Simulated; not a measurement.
# TlCl2, PBE: a self-consistent calculation at fixed positions

Program: an electronic-structure code (development build), plane waves with its own PAW datasets. The system is an isolated atom, molecule or cluster in a periodic box.

## Input

Lengths are in Å, energies in eV and positions fractional. Keys for the starting density, mixing and convergence are left out.

```yaml
crystal:
  lattice:
    - [13.65487, 0.0, 0.0]
    - [0.0, 13.044052, 0.0]
    - [0.0, 0.0, 15.144466]
  atoms:
    - { symbol: Tl, position: [0.509056924, 0.498155916, 0.49741034] }
    - { symbol: Cl, position: [0.581239376, 0.43837006, 0.622428289] }
    - { symbol: Cl, position: [0.418760624, 0.56162994, 0.377571711] }
kpoints:
  mp_grid: { grid: [1, 1, 1], shift: [0.0, 0.0, 0.0] }
magnetization:
  spin_polarized: true
scf:
  occupations: { method: fermi_dirac }
hamiltonian:
  pseudopotentials: { kind: paw }
  xc: pbe
basis:
  ecutwfc: 420
```

## Result

- Free energy: -13603.4738 eV per cell, -4534.4913 eV per atom (its zero depends on the PAW datasets)
- Energy extrapolated to zero smearing: -13603.4431 eV per cell
- Valence electrons: 27
- k-points at the start of the run: 1
- Spin: collinear
- Total spin moment of the cell: about 0.8 μB

Electrons near each atom are the smooth valence density's integral over a sphere (radii in Å: Tl 1.40, Cl 1.28). The spheres may overlap, only waves up to 11 Å⁻¹ are summed, and the values aren't ionic charges. The spin moments are the program's own, from other spheres that don't overlap.

| Atom | Electrons | Spin moment, μB |
|---|---|---|
| Tl 1 | 11.38 | 0.12 |
| Cl 2 | 6.23 | 0.19 |
| Cl 3 | 6.19 | 0.21 |

Long-wave Fourier components of the smooth valence density, as its integral over the cell times exp(-iG·r), in electrons:

| h k l | d, Å | Re | Im |
|---|---|---|---|
| 0 0 1 | 15.145 | -22.3 | -0.22 |
| 1 0 0 | 13.655 | -24.3 | 0.68 |
| 0 1 0 | 13.044 | -25.0 | -0.13 |
| 1 0 1 | 10.141 | 15.6 | -0.46 |
| 1 0 -1 | 10.141 | 24.9 | -0.88 |
| 0 1 1 | 9.883 | 24.3 | 0.34 |
| 0 1 -1 | 9.883 | 17.2 | -0.08 |
| 1 1 0 | 9.432 | 25.0 | -0.53 |
| 1 -1 0 | 9.432 | 20.0 | -0.79 |
| 1 1 1 | 8.006 | -19.6 | 0.32 |
| 1 1 -1 | 8.006 | -21.8 | 0.72 |
| 1 -1 1 | 8.006 | -10.0 | 0.57 |
| 1 -1 -1 | 8.006 | -24.3 | 0.97 |
| 0 0 2 | 7.572 | 11.6 | 0.40 |

This state isn't known to be the ground state.
